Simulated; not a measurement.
# La2Te2, RPBE: a self-consistent calculation at fixed positions

Program: an electronic-structure code (development build), plane waves with its own PAW datasets. The cell is a known structure type with other elements put in, at an estimated volume. It was generated, and needn't be a real material.

## Input

Lengths are in Å, energies in eV and positions fractional. Keys for the starting density, mixing and convergence are left out.

```yaml
crystal:
  lattice:
    - [4.390205, 0.0, 0.0]
    - [-2.195102, 3.802032, 0.0]
    - [0.0, 0.0, 7.173224]
  atoms:
    - { symbol: La, position: [0.0, 0.0, 0.0] }
    - { symbol: La, position: [0.0, 0.0, 0.5] }
    - { symbol: Te, position: [0.33333, 0.66667, 0.25] }
    - { symbol: Te, position: [0.66666, 0.33333, 0.75] }
kpoints:
  mp_grid: { grid: [5, 5, 3], shift: [0.0, 0.0, 0.5] }
magnetization:
  spin_polarized: false
scf:
  occupations: { method: cold, width: 0.2707 }
  lower_state_search: "off"
hamiltonian:
  pseudopotentials: { kind: paw }
  xc: rpbe
basis:
  ecutwfc: 420
```

## Result

- Free energy: -26502.1563 eV per cell, -6625.5391 eV per atom (its zero depends on the PAW datasets)
- Energy extrapolated to zero smearing: -26502.1409 eV per cell
- Valence electrons: 54
- k-points at the start of the run: 10
- Spin: not polarised

Electrons near each atom are the smooth valence density's integral over a sphere (radii in Å: La 1.40, Te 1.40). The spheres may overlap, only waves up to 11 Å⁻¹ are summed, and the values aren't ionic charges.

| Atom | Electrons |
|---|---|
| La 1 | 8.35 |
| La 2 | 8.35 |
| Te 3 | 14.36 |
| Te 4 | 14.36 |

Long-wave Fourier components of the smooth valence density, as the integral over the cell of the density times exp(-iG·r), in electrons:

| h k l | d, Å | Re | Im |
|---|---|---|---|
| 0 1 0 | 3.802 | 0.08 | 0.00 |
| 1 -1 0 | 3.802 | 0.08 | 0.00 |
| 1 0 0 | 3.802 | 0.08 | 0.00 |
| 0 0 2 | 3.587 | -11.4 | 0.00 |
| 0 1 1 | 3.359 | 17.9 | 0.00 |
| 0 1 -1 | 3.359 | -17.9 | 0.00 |
| 1 -1 1 | 3.359 | 17.9 | 0.00 |
| 1 -1 -1 | 3.359 | -17.9 | 0.00 |
| 1 0 1 | 3.359 | -17.9 | 0.00 |
| 1 0 -1 | 3.359 | 17.9 | 0.00 |
| 0 1 2 | 2.609 | 14.2 | 0.00 |
| 0 1 -2 | 2.609 | 14.2 | 0.00 |
| 1 0 2 | 2.609 | 14.2 | 0.00 |
| 1 0 -2 | 2.609 | 14.2 | 0.00 |

This state isn't known to be the ground state.
